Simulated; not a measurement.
# EuO6Ba2Re, r2SCAN +U: a self-consistent calculation at fixed positions

Program: an electronic-structure code (development build), plane waves with its own PAW datasets. The cell is a known structure type with other elements put in, at an estimated volume. It was generated, and needn't be a real material.

## Input

Lengths are in Å, energies in eV and positions fractional. Keys for the starting density, mixing and convergence are left out.

```yaml
crystal:
  lattice:
    - [0.0, 4.27720644, 4.27720644]
    - [4.27720644, 0.0, 4.27720644]
    - [4.27720644, 4.27720644, 0.0]
  atoms:
    - { symbol: Eu, position: [0.5, 0.5, 0.5], spin: 7.0 }
    - { symbol: O, position: [0.75, 0.25, 0.25] }
    - { symbol: O, position: [0.25, 0.75, 0.25] }
    - { symbol: O, position: [0.25, 0.75, 0.75] }
    - { symbol: O, position: [0.75, 0.25, 0.75] }
    - { symbol: O, position: [0.25, 0.25, 0.75] }
    - { symbol: O, position: [0.75, 0.75, 0.25] }
    - { symbol: Ba, position: [0.25, 0.25, 0.25] }
    - { symbol: Ba, position: [0.75, 0.75, 0.75] }
    - { symbol: Re, position: [0.0, 0.0, 0.0], spin: -2.0 }
kpoints:
  mp_grid: { grid: [4, 4, 4], shift: [0.0, 0.0, 0.0] }
magnetization:
  spin_polarized: true
scf:
  occupations: { method: fermi_dirac }
hamiltonian:
  pseudopotentials: { kind: paw }
  xc: r2scan
  hubbard:
    projectors: all-electron-ortho-atomic
    sites: [{ species: Eu, l: f, u_eff: 5.29 }]
basis:
  ecutwfc: 500
```

## Result

- Free energy: -35010.0908 eV per cell, -3501.0091 eV per atom (its zero depends on the PAW datasets)
- Energy extrapolated to zero smearing: -35010.0327 eV per cell
- Valence electrons: 88
- k-points at the start of the run: 36 (the crystal's symmetry wasn't imposed)
- Spin: collinear
- Total spin moment of the cell: about 4.0 μB

Electrons near each atom are the smooth valence density's integral over a sphere (radii in Å: Eu 1.40, O 0.95, Ba 1.40, Re 1.40). The spheres may overlap, only waves up to 11 Å⁻¹ are summed, and the values aren't ionic charges. The spin moments are the program's own, from other spheres that don't overlap.

| Atom | Electrons | Spin moment, μB |
|---|---|---|
| Eu 1 | 15.27 | 5.78 |
| O 2 | 5.69 | -0.03 |
| O 3 | 5.69 | -0.03 |
| O 4 | 5.69 | -0.03 |
| O 5 | 5.69 | -0.03 |
| O 6 | 5.69 | -0.03 |
| O 7 | 5.69 | -0.03 |
| Ba 8 | 7.32 | 0.00 |
| Ba 9 | 7.32 | 0.00 |
| Re 10 | 13.32 | -1.17 |

Eigenvalues of the Hubbard occupation matrices (spin up; spin down):

- Eu 1 4f: 0.04 0.99 0.99 1.00 1.00 1.00 1.00; 0.00 0.01 0.01 0.01 0.02 0.02 0.02

Long-wave Fourier components of the smooth valence density, as its integral over the cell times exp(-iG·r), in electrons:

| h k l | d, Å | Re | Im |
|---|---|---|---|
| 0 0 1 | 4.939 | -1.76 | 0.00 |
| 0 1 0 | 4.939 | -1.76 | 0.00 |
| 1 0 0 | 4.939 | -1.76 | 0.00 |
| 1 1 1 | 4.939 | -1.76 | 0.00 |
| 0 1 1 | 4.277 | 22.5 | 0.00 |
| 1 0 1 | 4.277 | 22.5 | 0.00 |
| 1 1 0 | 4.277 | 22.5 | 0.00 |
| 1 2 1 | 3.024 | 15.5 | 0.00 |
| 2 1 1 | 3.024 | 15.5 | 0.00 |
| 0 1 -1 | 3.024 | 15.5 | 0.00 |
| 1 0 -1 | 3.024 | 15.5 | 0.00 |
| 1 1 2 | 3.024 | 15.5 | 0.00 |
| 1 -1 0 | 3.024 | 15.5 | 0.00 |
| 0 1 2 | 2.579 | -1.50 | 0.00 |

This state isn't known to be the ground state.
